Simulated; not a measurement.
# SeI3, a composed functional: a self-consistent calculation at fixed positions

Program: an electronic-structure code (development build), plane waves with its own PAW datasets. The system is an isolated atom, molecule or cluster in a periodic box.

## Input

Lengths are in Å, energies in eV and positions fractional. Keys for the starting density, mixing and convergence are left out.

```yaml
crystal:
  lattice:
    - [11.881633, 0.0, 0.0]
    - [0.0, 11.755226, 0.0]
    - [0.0, 0.0, 9.608481]
  atoms:
    - { symbol: Se, position: [0.5207729, 0.539895856, 0.470576956] }
    - { symbol: I, position: [0.542835728, 0.345893443, 0.434551536] }
    - { symbol: I, position: [0.342213537, 0.621537103, 0.423173639] }
    - { symbol: I, position: [0.657786463, 0.654106557, 0.576826361] }
kpoints:
  mp_grid: { grid: [1, 1, 1], shift: [0.0, 0.0, 0.0] }
magnetization:
  spin_polarized: false
scf:
  occupations: { method: fermi_dirac, width: 0.0118 }
  lower_state_search: "off"
hamiltonian:
  pseudopotentials: { kind: paw }
  xc: { exchange: { slater: 0.23, rpbe: 0.77 }, correlation: pbe }
basis:
  ecutwfc: 420
```

## Result

- Free energy: -27851.9412 eV per cell, -6962.9853 eV per atom (its zero depends on the PAW datasets)
- Energy extrapolated to zero smearing: -27851.9328 eV per cell
- Valence electrons: 67
- k-points at the start of the run: 1
- Spin: not polarised

Electrons near each atom are the smooth valence density's integral over a sphere (radii in Å: Se 1.40, I 1.40). The spheres may overlap, only waves up to 11 Å⁻¹ are summed, and the values aren't ionic charges.

| Atom | Electrons |
|---|---|
| Se 1 | 15.45 |
| I 2 | 15.19 |
| I 3 | 15.16 |
| I 4 | 15.17 |

Long-wave Fourier components of the smooth valence density, as its integral over the cell times exp(-iG·r), in electrons:

| h k l | d, Å | Re | Im |
|---|---|---|---|
| 1 0 0 | 11.882 | -49.0 | 6.34 |
| 0 1 0 | 11.755 | -45.3 | 15.1 |
| 0 0 1 | 9.608 | -58.0 | -9.18 |
| 1 1 0 | 8.357 | 35.3 | -6.51 |
| 1 -1 0 | 8.357 | 32.8 | 2.07 |
| 1 0 1 | 7.471 | 32.9 | 3.01 |
| 1 0 -1 | 7.471 | 52.9 | -14.2 |
| 0 1 1 | 7.439 | 34.3 | -5.38 |
| 0 1 -1 | 7.439 | 44.9 | -19.9 |
| 1 1 1 | 6.306 | -20.5 | -10.6 |
| 1 1 -1 | 6.306 | -42.0 | 22.0 |
| 1 -1 1 | 6.306 | -27.5 | 2.02 |
| 1 -1 -1 | 6.306 | -30.8 | -4.97 |
| 2 0 0 | 5.941 | 14.5 | -11.1 |

This state isn't known to be the ground state.
